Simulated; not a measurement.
# O18Nb3La3Ba6, revPBE: a self-consistent calculation at fixed positions

Program: an electronic-structure code (development build), plane waves with its own PAW datasets. The cell is a slab in vacuum. It was generated, and needn't be a real material.

## Input

Lengths are in Å, energies in eV and positions fractional. Keys for the starting density, mixing and convergence are left out.

```yaml
crystal:
  lattice:
    - [6.129809, 0.0, 0.0]
    - [-2.995213, -9.556507, 0.0]
    - [0.0, 0.0, 24.65153932]
  atoms:
    - { symbol: O, position: [0.384473, 0.145036, 0.36604758] }
    - { symbol: O, position: [0.668228, 0.694649, 0.47625299] }
    - { symbol: O, position: [0.935825, 0.23367, 0.59022075] }
    - { symbol: O, position: [0.955456, 0.306623, 0.43544599] }
    - { symbol: O, position: [0.234402, 0.853685, 0.54242042] }
    - { symbol: O, position: [0.526693, 0.409332, 0.64930469] }
    - { symbol: Nb, position: [0.15436, 0.222233, 0.40281071] }
    - { symbol: Nb, position: [0.448036, 0.772212, 0.50705734] }
    - { symbol: Nb, position: [0.745612, 0.320637, 0.61702321] }
    - { symbol: La, position: [0.525785, 0.950717, 0.34480605] }
    - { symbol: La, position: [0.812893, 0.498579, 0.45633372] }
    - { symbol: La, position: [0.076373, 0.038818, 0.56532631] }
    - { symbol: Ba, position: [0.351574, 0.59188, 0.37450496] }
    - { symbol: Ba, position: [0.62937, 0.127664, 0.48357808] }
    - { symbol: Ba, position: [0.906285, 0.682834, 0.59015811] }
    - { symbol: Ba, position: [0.984335, 0.861956, 0.42992842] }
    - { symbol: Ba, position: [0.279441, 0.413252, 0.5363288] }
    - { symbol: Ba, position: [0.581792, 0.953999, 0.64793011] }
    - { symbol: O, position: [0.454393, 0.859697, 0.43276911] }
    - { symbol: O, position: [0.74687, 0.398378, 0.54290638] }
    - { symbol: O, position: [0.025877, 0.950841, 0.65519395] }
    - { symbol: O, position: [0.901444, 0.108714, 0.36689766] }
    - { symbol: O, position: [0.158606, 0.637013, 0.4767472] }
    - { symbol: O, position: [0.469061, 0.185671, 0.5860633] }
    - { symbol: O, position: [0.890219, 0.59859, 0.36362126] }
    - { symbol: O, position: [0.184525, 0.142759, 0.4750739] }
    - { symbol: O, position: [0.451802, 0.687288, 0.58410434] }
    - { symbol: O, position: [0.456681, 0.362371, 0.43590303] }
    - { symbol: O, position: [0.722183, 0.907901, 0.54459482] }
    - { symbol: O, position: [0.030416, 0.459132, 0.65118036] }
kpoints:
  mp_grid: { grid: [3, 2, 1], shift: [0.0, 0.5, 0.0] }
magnetization:
  spin_polarized: false
scf:
  occupations: { method: gaussian, width: 0.0532 }
  lower_state_search: "off"
hamiltonian:
  pseudopotentials: { kind: paw }
  xc: revpbe
efield:
  axis: 3
  dipole_correction: true
basis:
  ecutwfc: 420
```

## Result

- Free energy: -78444.2657 eV per cell, -2614.8089 eV per atom (its zero depends on the PAW datasets)
- Energy extrapolated to zero smearing: -78444.2559 eV per cell
- Valence electrons: 240
- k-points at the start of the run: 3
- Spin: not polarised

Electrons near each atom are the smooth valence density's integral over a sphere (radii in Å: O 0.95, Nb 1.40, La 1.40, Ba 1.40). The spheres may overlap, only waves up to 11 Å⁻¹ are summed, and the values aren't ionic charges.

| Atom | Electrons |
|---|---|
| O 1 | 5.61 |
| O 2 | 5.78 |
| O 3 | 5.83 |
| O 4 | 5.77 |
| O 5 | 5.74 |
| O 6 | 5.49 |
| Nb 7 | 12.16 |
| Nb 8 | 12.06 |
| Nb 9 | 12.26 |
| La 10 | 8.23 |
| La 11 | 8.49 |
| La 12 | 8.43 |
| Ba 13 | 7.35 |
| Ba 14 | 7.40 |
| Ba 15 | 7.38 |
| Ba 16 | 7.42 |
| Ba 17 | 7.36 |
| Ba 18 | 7.32 |
| O 19 | 5.70 |
| O 20 | 5.70 |
| O 21 | 5.51 |
| O 22 | 5.72 |
| O 23 | 5.74 |
| O 24 | 5.68 |
| O 25 | 5.47 |
| O 26 | 5.67 |
| O 27 | 5.57 |
| O 28 | 5.67 |
| O 29 | 5.73 |
| O 30 | 5.46 |

Long-wave Fourier components of the smooth valence density, as its integral over the cell times exp(-iG·r), in electrons:

| h k l | d, Å | Re | Im |
|---|---|---|---|
| 0 0 1 | 24.651 | -198 | 3.15 |
| 0 0 2 | 12.326 | 98.7 | -3.45 |
| 0 1 0 | 9.556 | 7.16 | -8.57 |
| 0 1 1 | 8.910 | -0.77 | 0.45 |
| 0 1 -1 | 8.910 | -6.65 | 9.55 |
| 0 0 3 | 8.217 | -4.73 | 0.44 |
| 0 1 2 | 7.552 | -5.22 | 8.50 |
| 0 1 -2 | 7.552 | -0.66 | 0.65 |
| 0 1 3 | 6.231 | 3.94 | -13.9 |
| 0 1 -3 | 6.231 | 7.94 | -18.9 |
| 0 0 4 | 6.163 | -38.6 | 3.23 |
| 1 0 0 | 5.849 | -3.84 | 4.64 |
| 1 -1 0 | 5.824 | -7.88 | 5.50 |
| 1 0 1 | 5.691 | -9.31 | 0.75 |

This state isn't known to be the ground state.
